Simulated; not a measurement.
# F, r2SCAN: a self-consistent calculation at fixed positions

Program: an electronic-structure code (development build), plane waves with its own PAW datasets. The system is an isolated atom, molecule or cluster in a periodic box.

## Input

Lengths are in Å, energies in eV and positions fractional. Keys for the starting density, mixing and convergence are left out.

```yaml
crystal:
  lattice:
    - [10.326339, 0.0, 0.0]
    - [0.0, 10.42908, 0.0]
    - [0.0, 0.0, 10.871813]
  atoms:
    - { symbol: F, position: [0.538072, 0.853597, 0.10445] }
kpoints:
  mp_grid: { grid: [1, 1, 1], shift: [0.0, 0.0, 0.0] }
magnetization:
  spin_polarized: false
scf:
  occupations: { method: fermi_dirac }
  lower_state_search: "off"
hamiltonian:
  pseudopotentials: { kind: paw }
  xc: r2scan
basis:
  ecutwfc: 500
```

## Result

- Free energy: -804.8860 eV per cell, -804.8860 eV per atom (its zero depends on the PAW datasets)
- Energy extrapolated to zero smearing: -804.7508 eV per cell
- Valence electrons: 7
- k-points at the start of the run: 1
- Spin: not polarised

Electrons near each atom are the smooth valence density's integral over a sphere (radii in Å: F 0.96). The spheres may overlap, only waves up to 11 Å⁻¹ are summed, and the values aren't ionic charges.

| Atom | Electrons |
|---|---|
| F 1 | 6.26 |

Long-wave Fourier components of the smooth valence density, as its integral over the cell times exp(-iG·r), in electrons:

| h k l | d, Å | Re | Im |
|---|---|---|---|
| 0 0 1 | 10.872 | 5.42 | -4.17 |
| 0 1 0 | 10.429 | 4.14 | 5.43 |
| 1 0 0 | 10.326 | -6.63 | 1.62 |
| 0 1 1 | 7.526 | 6.44 | 1.74 |
| 0 1 -1 | 7.526 | -0.04 | 6.67 |
| 1 0 1 | 7.487 | -4.17 | 5.21 |
| 1 0 -1 | 7.487 | -6.09 | -2.70 |
| 1 1 0 | 7.338 | -5.17 | -4.19 |
| 1 -1 0 | 7.338 | -2.66 | 6.10 |
| 1 1 1 | 6.082 | -6.51 | -0.16 |
| 1 1 -1 | 6.082 | -1.51 | -6.33 |
| 1 -1 1 | 6.082 | 1.58 | 6.31 |
| 1 -1 -1 | 6.082 | -5.70 | 3.14 |
| 0 0 2 | 5.436 | 1.63 | -6.18 |

This state isn't known to be the ground state.
